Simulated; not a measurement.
# Cl4Os, PBE with spin-orbit coupling: a self-consistent calculation at fixed positions

Program: an electronic-structure code (development build), plane waves with its own PAW datasets. The cell is strained, with displaced atoms. It was generated, and needn't be a real material.

## Input

Lengths are in Å, energies in eV and positions fractional. Keys for the starting density, mixing and convergence are left out.

```yaml
crystal:
  lattice:
    - [4.063827, 4.39785, -0.005324]
    - [3.877447, -4.220357, 0.080371]
    - [-0.033695, 0.036641, -3.567001]
  atoms:
    - { symbol: Cl, position: [0.220817, 0.780995, 0.466707] }
    - { symbol: Cl, position: [0.855114, 0.240455, 0.567945] }
    - { symbol: Os, position: [0.990426, 0.99022, 0.955838], spin: 2, spin_axis: [-0.00945, 0.01027, -0.9999] }
    - { symbol: Cl, position: [0.302048, 0.28758, 0.013567] }
    - { symbol: Cl, position: [0.708246, 0.703193, 0.998964] }
kpoints:
  mp_grid: { grid: [3, 3, 5], shift: [0.0, 0.5, 0.5] }
magnetization:
  noncollinear: true
  spin_orbit: true
scf:
  occupations: { method: fermi_dirac }
hamiltonian:
  pseudopotentials: { kind: paw_fr }
  xc: pbe
basis:
  ecutwfc: 420
```

## Result

- Free energy: -15732.7346 eV per cell, -3146.5469 eV per atom (its zero depends on the PAW datasets)
- Energy extrapolated to zero smearing: -15732.7056 eV per cell
- Valence electrons: 44
- k-points at the start of the run: 45
- Spin: spinor wavefunctions
- Total spin moment of the cell: about (0.0, -1.3, -1.1) μB

Electrons near each atom are the smooth valence density's integral over a sphere (radii in Å: Cl 1.28, Os 1.40). The spheres may overlap, only waves up to 11 Å⁻¹ are summed, and the values aren't ionic charges. The spin moments are the program's own, under a smooth weight round each atom that overlaps its neighbours', so an atom can show some of a neighbour's spin and they needn't add up to the total.

| Atom | Electrons | Spin moment (x, y, z), μB |
|---|---|---|
| Cl 1 | 6.10 | 0.00, -0.03, -0.02 |
| Cl 2 | 6.25 | -0.01, -0.06, -0.06 |
| Os 3 | 14.59 | -0.02, -0.70, -0.56 |
| Cl 4 | 6.15 | 0.00, -0.10, -0.07 |
| Cl 5 | 6.21 | 0.00, -0.15, -0.12 |

Long-wave Fourier components of the smooth valence density, as its integral over the cell times exp(-iG·r), in electrons:

| h k l | d, Å | Re | Im |
|---|---|---|---|
| 1 0 0 | 5.968 | 14.6 | -0.31 |
| 0 1 0 | 5.710 | 11.7 | 0.59 |
| 1 -1 0 | 4.305 | 13.4 | 0.79 |
| 1 1 0 | 3.967 | 11.4 | -1.19 |
| 0 0 1 | 3.566 | 10.4 | 3.43 |
| 0 1 -1 | 3.063 | 4.31 | -2.21 |
| 1 0 -1 | 3.062 | 6.46 | -1.87 |
| 1 0 1 | 3.061 | 1.74 | 4.84 |
| 0 1 1 | 2.987 | 7.57 | 2.73 |
| 2 0 0 | 2.984 | -0.91 | 3.49 |
| 0 2 0 | 2.855 | -3.24 | 1.50 |
| 1 -1 1 | 2.775 | 17.7 | 0.57 |
| 2 -1 0 | 2.738 | 1.69 | 2.72 |
| 1 -1 -1 | 2.719 | 19.4 | -2.69 |

This state isn't known to be the ground state.
